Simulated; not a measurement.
# Ga4Ni2Y2, LDA: a self-consistent calculation at fixed positions

Program: an electronic-structure code (development build), plane waves with its own PAW datasets. The cell matches entry 1523101 of the Crystallography Open Database, at 1.013 times its volume per atom.

## Input

Lengths are in Å, energies in eV and positions fractional. Keys for the starting density, mixing and convergence are left out.

```yaml
crystal:
  lattice:
    - [4.148283, 0.0, 0.0]
    - [2.074142, -5.046024, 0.0]
    - [0.0, 0.0, -6.647697]
  atoms:
    - { symbol: Ga, position: [0.356, 0.288, 0.944] }
    - { symbol: Ga, position: [0.644, 0.712, 0.444] }
    - { symbol: Ga, position: [0.644, 0.712, 0.056] }
    - { symbol: Ga, position: [0.356, 0.288, 0.556] }
    - { symbol: Ni, position: [0.791, 0.418, 0.75] }
    - { symbol: Ni, position: [0.209, 0.582, 0.25] }
    - { symbol: "Y", position: [0.072, 0.856, 0.75] }
    - { symbol: "Y", position: [0.928, 0.144, 0.25] }
kpoints:
  mp_grid: { grid: [5, 4, 3], shift: [0.0, 0.0, 0.0] }
magnetization:
  spin_polarized: false
scf:
  occupations: { method: fermi_dirac }
  lower_state_search: "off"
hamiltonian:
  pseudopotentials: { kind: paw }
  xc: lda
basis:
  ecutwfc: 420
```

## Result

- Free energy: -33871.3516 eV per cell, -4233.9190 eV per atom (its zero depends on the PAW datasets)
- Energy extrapolated to zero smearing: -33871.2900 eV per cell
- Valence electrons: 110
- k-points at the start of the run: 22
- Spin: not polarised

Electrons near each atom are the smooth valence density's integral over a sphere (radii in Å: Ga 1.40, Ni 1.38, Y 1.40). The spheres may overlap, only waves up to 11 Å⁻¹ are summed, and the values aren't ionic charges.

| Atom | Electrons |
|---|---|
| Ga 1 | 12.26 |
| Ga 2 | 12.26 |
| Ga 3 | 12.26 |
| Ga 4 | 12.26 |
| Ni 5 | 17.83 |
| Ni 6 | 17.83 |
| Y 7 | 8.92 |
| Y 8 | 8.92 |

Long-wave Fourier components of the smooth valence density, as its integral over the cell times exp(-iG·r), in electrons:

| h k l | d, Å | Re | Im |
|---|---|---|---|
| 0 1 0 | 5.046 | -28.8 | 0.00 |
| 0 1 1 | 4.019 | 18.1 | 0.00 |
| 0 1 -1 | 4.019 | -18.1 | 0.00 |
| 1 0 0 | 3.837 | -5.59 | 0.00 |
| 1 1 0 | 3.837 | -5.60 | 0.00 |
| 0 0 2 | 3.324 | -11.1 | 0.00 |
| 1 0 1 | 3.323 | -12.2 | 0.00 |
| 1 0 -1 | 3.323 | 12.2 | 0.00 |
| 1 1 1 | 3.323 | 12.2 | 0.00 |
| 1 1 -1 | 3.323 | -12.2 | 0.00 |
| 0 1 2 | 2.776 | 10.7 | 0.00 |
| 0 1 -2 | 2.776 | 10.7 | 0.00 |
| 1 2 0 | 2.613 | 14.7 | 0.00 |
| 1 -1 0 | 2.613 | 14.7 | 0.00 |

This state isn't known to be the ground state.
